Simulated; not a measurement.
# Ba2CoO6W, a composed functional: a self-consistent calculation at fixed positions

Program: an electronic-structure code (development build), plane waves with its own PAW datasets. The cell matches entry 4031514 of the Crystallography Open Database, at 0.966 times its volume per atom.

## Input

Lengths are in Å, energies in eV and positions fractional. Keys for the starting density, mixing and convergence are left out.

```yaml
crystal:
  lattice:
    - [0.0, 4.00690989, 4.00690989]
    - [4.00690989, 0.0, 4.00690989]
    - [4.00690989, 4.00690989, 0.0]
  atoms:
    - { symbol: Ba, position: [0.25, 0.25, 0.25] }
    - { symbol: Ba, position: [0.75, 0.75, 0.75] }
    - { symbol: Co, position: [0.0, 0.0, 0.0] }
    - { symbol: O, position: [0.7375, 0.2625, 0.2625] }
    - { symbol: O, position: [0.2625, 0.7375, 0.2625] }
    - { symbol: O, position: [0.2625, 0.7375, 0.7375] }
    - { symbol: O, position: [0.7375, 0.2625, 0.7375] }
    - { symbol: O, position: [0.2625, 0.2625, 0.7375] }
    - { symbol: O, position: [0.7375, 0.7375, 0.2625] }
    - { symbol: W, position: [0.5, 0.5, 0.5] }
kpoints:
  mp_grid: { grid: [4, 4, 4], shift: [0.0, 0.0, 0.0] }
magnetization:
  spin_polarized: false
scf:
  occupations: { method: cold, width: 0.0454 }
  lower_state_search: "off"
hamiltonian:
  pseudopotentials: { kind: paw }
  xc:
    exchange: { pbe: { weight: 1.0, kappa: 0.973, mu: 0.2366 } }
    correlation: lda
basis:
  ecutwfc: 420
```

## Result

- Free energy: -31202.8699 eV per cell, -3120.2870 eV per atom (its zero depends on the PAW datasets)
- Energy extrapolated to zero smearing: -31202.8704 eV per cell
- Valence electrons: 87
- k-points at the start of the run: 8
- Spin: not polarised

Electrons near each atom are the smooth valence density's integral over a sphere (radii in Å: Ba 1.40, Co 1.39, O 0.95, W 1.40). The spheres may overlap, only waves up to 11 Å⁻¹ are summed, and the values aren't ionic charges.

| Atom | Electrons |
|---|---|
| Ba 1 | 7.43 |
| Ba 2 | 7.43 |
| Co 3 | 16.57 |
| O 4 | 5.81 |
| O 5 | 5.81 |
| O 6 | 5.81 |
| O 7 | 5.81 |
| O 8 | 5.81 |
| O 9 | 5.81 |
| W 10 | 13.69 |

Long-wave Fourier components of the smooth valence density, as its integral over the cell times exp(-iG·r), in electrons:

| h k l | d, Å | Re | Im |
|---|---|---|---|
| 0 0 1 | 4.627 | 2.00 | 0.00 |
| 0 1 0 | 4.627 | 2.00 | 0.00 |
| 1 0 0 | 4.627 | 2.00 | 0.00 |
| 1 1 1 | 4.627 | 2.00 | 0.00 |
| 0 1 1 | 4.007 | 23.3 | 0.00 |
| 1 0 1 | 4.007 | 23.3 | 0.00 |
| 1 1 0 | 4.007 | 23.3 | 0.00 |
| 0 1 -1 | 2.833 | 16.5 | 0.00 |
| 1 0 -1 | 2.833 | 16.5 | 0.00 |
| 1 1 2 | 2.833 | 16.5 | 0.00 |
| 1 2 1 | 2.833 | 16.5 | 0.00 |
| 1 -1 0 | 2.833 | 16.5 | 0.00 |
| 2 1 1 | 2.833 | 16.5 | 0.00 |
| 0 1 2 | 2.416 | 6.27 | 0.00 |

This state isn't known to be the ground state.
